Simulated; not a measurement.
# Li2Pt2Ga4, a composed functional: a self-consistent calculation at fixed positions

Program: an electronic-structure code (development build), plane waves with its own PAW datasets. The cell is disordered. It was generated, and needn't be a real material.

## Input

Lengths are in Å, energies in eV and positions fractional. Keys for the starting density, mixing and convergence are left out.

```yaml
crystal:
  lattice:
    - [4.868099, -0.587747, -3.197762]
    - [1.200272, 5.082184, 0.245798]
    - [1.340182, 0.39969, 4.142498]
  atoms:
    - { symbol: Li, position: [0.540758, 0.414311, 0.669008] }
    - { symbol: Li, position: [0.773874, 0.974251, 0.019345] }
    - { symbol: Pt, position: [0.960313, 0.253107, 0.433341] }
    - { symbol: Pt, position: [0.249824, 0.899782, 0.938436] }
    - { symbol: Ga, position: [0.937831, 0.567399, 0.886456] }
    - { symbol: Ga, position: [0.577232, 0.891067, 0.468079] }
    - { symbol: Ga, position: [0.128379, 0.692319, 0.444992] }
    - { symbol: Ga, position: [0.347231, 0.325813, 0.120272] }
kpoints:
  mp_grid: { grid: [3, 4, 5], shift: [0.5, 0.0, 0.5] }
magnetization:
  spin_polarized: false
scf:
  occupations: { method: fermi_dirac, width: 0.063 }
  lower_state_search: "off"
hamiltonian:
  pseudopotentials: { kind: paw }
  xc: { exchange: { pbe: 0.82, rpbe: 0.18 }, correlation: pbe }
basis:
  ecutwfc: 420
```

## Result

- Free energy: -40597.9881 eV per cell, -5074.7485 eV per atom (its zero depends on the PAW datasets)
- Energy extrapolated to zero smearing: -40597.9686 eV per cell
- Valence electrons: 94
- k-points at the start of the run: 31
- Spin: not polarised

Electrons near each atom are the smooth valence density's integral over a sphere (radii in Å: Li 1.40, Pt 1.40, Ga 1.40). The spheres may overlap, only waves up to 11 Å⁻¹ are summed, and the values aren't ionic charges.

| Atom | Electrons |
|---|---|
| Li 1 | 2.99 |
| Li 2 | 3.08 |
| Pt 3 | 16.93 |
| Pt 4 | 17.13 |
| Ga 5 | 12.35 |
| Ga 6 | 12.12 |
| Ga 7 | 12.31 |
| Ga 8 | 12.13 |

Long-wave Fourier components of the smooth valence density, as its integral over the cell times exp(-iG·r), in electrons:

| h k l | d, Å | Re | Im |
|---|---|---|---|
| 1 0 0 | 5.585 | 14.8 | -16.4 |
| 0 1 0 | 5.074 | 1.49 | 5.19 |
| 0 0 1 | 4.093 | -3.28 | -4.73 |
| 1 1 0 | 4.027 | -7.86 | -4.44 |
| 1 0 -1 | 3.888 | -1.46 | -16.8 |
| 0 1 1 | 3.622 | -13.2 | 0.07 |
| 1 -1 0 | 3.533 | -18.4 | -0.83 |
| 1 -1 -1 | 3.298 | -3.56 | -20.7 |
| 1 0 1 | 2.920 | -7.52 | -8.75 |
| 1 1 -1 | 2.910 | -8.40 | 2.87 |
| 0 1 -1 | 2.877 | 7.41 | 0.88 |
| 1 1 1 | 2.832 | 4.23 | 3.28 |
| 2 0 0 | 2.793 | 6.37 | 2.87 |
| 2 0 -1 | 2.704 | -21.1 | 22.5 |

This state isn't known to be the ground state.
